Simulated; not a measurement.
# Ti2O2, r2SCAN +U: a self-consistent calculation at fixed positions

Program: an electronic-structure code (development build), plane waves with its own PAW datasets. The cell is a known structure type with other elements put in, at an estimated volume. It was generated, and needn't be a real material.

## Input

Lengths are in Å, energies in eV and positions fractional. Keys for the starting density, mixing and convergence are left out.

```yaml
crystal:
  lattice:
    - [2.27940339, 2.27940339, 0.0]
    - [-2.27940339, 2.27940339, 0.0]
    - [0.0, 0.0, 4.55880678]
  atoms:
    - { symbol: Ti, position: [0.0, 0.0, 0.0], spin: 2.0 }
    - { symbol: Ti, position: [0.5, 0.5, 0.5], spin: 2.0 }
    - { symbol: O, position: [0.0, 0.0, 0.5] }
    - { symbol: O, position: [0.5, 0.5, 0.0] }
kpoints:
  mp_grid: { grid: [6, 6, 4], shift: [0.5, 0.5, 0.0] }
magnetization:
  spin_polarized: true
scf:
  occupations: { method: fermi_dirac, width: 0.0267 }
hamiltonian:
  pseudopotentials: { kind: paw }
  xc: r2scan
  hubbard:
    projectors: all-electron-ortho-atomic
    sites: [{ species: Ti, l: d, u_eff: 5.84 }]
basis:
  ecutwfc: 500
```

## Result

- Free energy: -6145.6785 eV per cell, -1536.4196 eV per atom (its zero depends on the PAW datasets)
- Energy extrapolated to zero smearing: -6145.6785 eV per cell
- Valence electrons: 36
- k-points at the start of the run: 72 (the crystal's symmetry wasn't imposed)
- Spin: collinear
- Total spin moment of the cell: about 0.0 μB

Electrons near each atom are the smooth valence density's integral over a sphere (radii in Å: Ti 1.40, O 0.95). The spheres may overlap, only waves up to 11 Å⁻¹ are summed, and the values aren't ionic charges. The spin moments are the program's own, from other spheres that don't overlap.

| Atom | Electrons | Spin moment, μB |
|---|---|---|
| Ti 1 | 10.85 | -1.47 |
| Ti 2 | 10.85 | 1.47 |
| O 3 | 5.78 | 0.01 |
| O 4 | 5.78 | -0.01 |

Long-wave Fourier components of the smooth valence density, as its integral over the cell times exp(-iG·r), in electrons:

| h k l | d, Å | Re | Im |
|---|---|---|---|
| 0 1 1 | 2.632 | 5.02 | 0.00 |
| 0 1 -1 | 2.632 | 4.87 | 0.00 |
| 1 0 1 | 2.632 | 4.90 | 0.00 |
| 1 0 -1 | 2.632 | 4.90 | 0.00 |
| 0 0 2 | 2.279 | 18.6 | 0.00 |
| 1 1 0 | 2.279 | 18.8 | 0.00 |
| 1 -1 0 | 2.279 | 18.8 | 0.00 |
| 0 2 0 | 1.612 | 11.4 | 0.00 |
| 1 1 2 | 1.612 | 11.5 | 0.00 |
| 1 1 -2 | 1.612 | 11.0 | 0.00 |
| 1 -1 2 | 1.612 | 11.0 | 0.00 |
| 1 -1 -2 | 1.612 | 11.5 | 0.00 |
| 2 0 0 | 1.612 | 11.1 | 0.00 |
| 0 1 3 | 1.375 | 2.08 | 0.00 |

This state isn't known to be the ground state.
